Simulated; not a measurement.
# Cs2La2Cd2Te6, PBEsol: a self-consistent calculation at fixed positions

Program: an electronic-structure code (development build), plane waves with its own PAW datasets. The cell is a slab in vacuum. It was generated, and needn't be a real material.

## Input

Lengths are in Å, energies in eV and positions fractional. Keys for the starting density, mixing and convergence are left out.

```yaml
crystal:
  lattice:
    - [4.628468, 0.0, 0.0]
    - [-0.020837, -12.202248, 0.0]
    - [0.0, 0.0, 23.91001101]
  atoms:
    - { symbol: Cs, position: [0.129793, 0.717357, 0.45158459] }
    - { symbol: Cs, position: [0.666022, 0.257874, 0.42539798] }
    - { symbol: La, position: [0.615336, 0.511264, 0.59162156] }
    - { symbol: La, position: [0.68842, 0.026279, 0.61688895] }
    - { symbol: Cd, position: [0.10969, 0.777362, 0.63822934] }
    - { symbol: Cd, position: [0.178178, 0.248755, 0.56298448] }
    - { symbol: Te, position: [0.646441, 0.742739, 0.56740644] }
    - { symbol: Te, position: [0.682428, 0.252051, 0.64450037] }
    - { symbol: Te, position: [0.67067, 0.534827, 0.35985621] }
    - { symbol: Te, position: [0.100132, 0.030863, 0.52220372] }
    - { symbol: Te, position: [0.147393, 0.460365, 0.51326627] }
    - { symbol: Te, position: [0.591158, 0.960766, 0.35549963] }
kpoints:
  mp_grid: { grid: [4, 2, 1], shift: [0.0, 0.5, 0.0] }
magnetization:
  spin_polarized: false
scf:
  occupations: { method: gaussian, width: 0.2413 }
  lower_state_search: "off"
hamiltonian:
  pseudopotentials: { kind: paw }
  xc: pbesol
efield:
  axis: 3
  dipole_correction: true
basis:
  ecutwfc: 420
```

## Result

- Free energy: -81274.7993 eV per cell, -6772.8999 eV per atom (its zero depends on the PAW datasets)
- Energy extrapolated to zero smearing: -81274.6006 eV per cell
- Valence electrons: 176
- k-points at the start of the run: 4
- Spin: not polarised

Electrons near each atom are the smooth valence density's integral over a sphere (radii in Å: Cs 1.40, La 1.40, Cd 1.40, Te 1.40). The spheres may overlap, only waves up to 11 Å⁻¹ are summed, and the values aren't ionic charges.

| Atom | Electrons |
|---|---|
| Cs 1 | 6.69 |
| Cs 2 | 6.68 |
| La 3 | 8.25 |
| La 4 | 8.22 |
| Cd 5 | 18.69 |
| Cd 6 | 18.69 |
| Te 7 | 14.23 |
| Te 8 | 14.21 |
| Te 9 | 13.93 |
| Te 10 | 14.11 |
| Te 11 | 14.20 |
| Te 12 | 13.88 |

Long-wave Fourier components of the smooth valence density, as its integral over the cell times exp(-iG·r), in electrons:

| h k l | d, Å | Re | Im |
|---|---|---|---|
| 0 0 1 | 23.910 | -140 | 26.9 |
| 0 1 0 | 12.202 | 0.49 | -0.86 |
| 0 0 2 | 11.955 | 56.9 | -44.0 |
| 0 1 1 | 10.869 | 6.12 | 8.12 |
| 0 1 -1 | 10.869 | -2.68 | -1.30 |
| 0 1 2 | 8.540 | -11.7 | -15.4 |
| 0 1 -2 | 8.540 | -0.58 | -2.62 |
| 0 0 3 | 7.970 | 17.9 | 46.8 |
| 0 1 3 | 6.673 | 12.3 | 17.3 |
| 0 1 -3 | 6.673 | 4.38 | 8.96 |
| 0 2 0 | 6.101 | -9.46 | 1.17 |
| 0 0 4 | 5.978 | -44.2 | -38.0 |
| 0 2 1 | 5.912 | 5.49 | -38.2 |
| 0 2 -1 | 5.912 | 8.83 | 39.1 |

This state isn't known to be the ground state.
